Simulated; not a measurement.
# W3Ge6, BLYP: a self-consistent calculation at fixed positions

Program: an electronic-structure code (development build), plane waves with its own PAW datasets. The cell is a slab in vacuum. It was generated, and needn't be a real material.

## Input

Lengths are in Å, energies in eV and positions fractional. Keys for the starting density, mixing and convergence are left out.

```yaml
crystal:
  lattice:
    - [4.585926, 0.0, 0.0]
    - [0.376961, -4.923654, 0.0]
    - [0.0, 0.0, 22.51115984]
  atoms:
    - { symbol: W, position: [0.589018, 0.825021, 0.45080792], spin: 1.0 }
    - { symbol: W, position: [0.127451, 0.54911, 0.53325208], spin: 1.0 }
    - { symbol: W, position: [0.688694, 0.345447, 0.62240951], spin: 1.0 }
    - { symbol: Ge, position: [0.583979, 0.246813, 0.3775905], spin: 0.0 }
    - { symbol: Ge, position: [0.089497, 0.10073, 0.46283537], spin: 0.0 }
    - { symbol: Ge, position: [0.681972, 0.790449, 0.56488117], spin: 0.0 }
    - { symbol: Ge, position: [0.082503, 0.554975, 0.4206793], spin: 0.0 }
    - { symbol: Ge, position: [0.582028, 0.305254, 0.49505333], spin: 0.0 }
    - { symbol: Ge, position: [0.158205, 0.117251, 0.59926113], spin: 0.0 }
kpoints:
  mp_grid: { grid: [4, 4, 1], shift: [0.0, 0.0, 0.0] }
magnetization:
  spin_polarized: true
scf:
  occupations: { method: fermi_dirac }
hamiltonian:
  pseudopotentials: { kind: paw }
  xc: blyp
efield:
  axis: 3
  dipole_correction: true
basis:
  ecutwfc: 420
```

## Result

- Free energy: -57049.4609 eV per cell, -6338.8290 eV per atom (its zero depends on the PAW datasets)
- Energy extrapolated to zero smearing: -57049.3474 eV per cell
- Valence electrons: 126
- k-points at the start of the run: 10
- Spin: collinear
- Total spin moment of the cell: about 0.4 μB

Electrons near each atom are the smooth valence density's integral over a sphere (radii in Å: W 1.40, Ge 1.40). The spheres may overlap, only waves up to 11 Å⁻¹ are summed, and the values aren't ionic charges. The spin moments are the program's own, from other spheres that don't overlap.

| Atom | Electrons | Spin moment, μB |
|---|---|---|
| W 1 | 12.54 | -0.02 |
| W 2 | 12.60 | 0.01 |
| W 3 | 12.27 | 0.23 |
| Ge 4 | 12.74 | 0.01 |
| Ge 5 | 13.27 | 0.00 |
| Ge 6 | 13.28 | -0.01 |
| Ge 7 | 13.18 | 0.00 |
| Ge 8 | 13.43 | 0.00 |
| Ge 9 | 13.12 | 0.00 |

Long-wave Fourier components of the smooth valence density, as its integral over the cell times exp(-iG·r), in electrons:

| h k l | d, Å | Re | Im |
|---|---|---|---|
| 0 0 1 | 22.511 | -110 | 1.94 |
| 0 0 2 | 11.256 | 70.4 | -1.84 |
| 0 0 3 | 7.504 | -25.0 | -0.88 |
| 0 0 4 | 5.628 | -8.29 | 5.17 |
| 0 1 0 | 4.924 | -5.04 | -18.5 |
| 0 1 1 | 4.810 | 4.32 | 14.6 |
| 0 1 -1 | 4.810 | 4.00 | 11.2 |
| 1 0 0 | 4.572 | -4.04 | 8.02 |
| 0 1 2 | 4.511 | -1.94 | -2.80 |
| 0 1 -2 | 4.511 | -2.44 | 2.74 |
| 0 0 5 | 4.502 | 21.4 | -9.33 |
| 1 0 1 | 4.481 | 0.40 | -1.91 |
| 1 0 -1 | 4.481 | 3.94 | -8.91 |
| 1 0 2 | 4.236 | 4.82 | -4.72 |

This state isn't known to be the ground state.
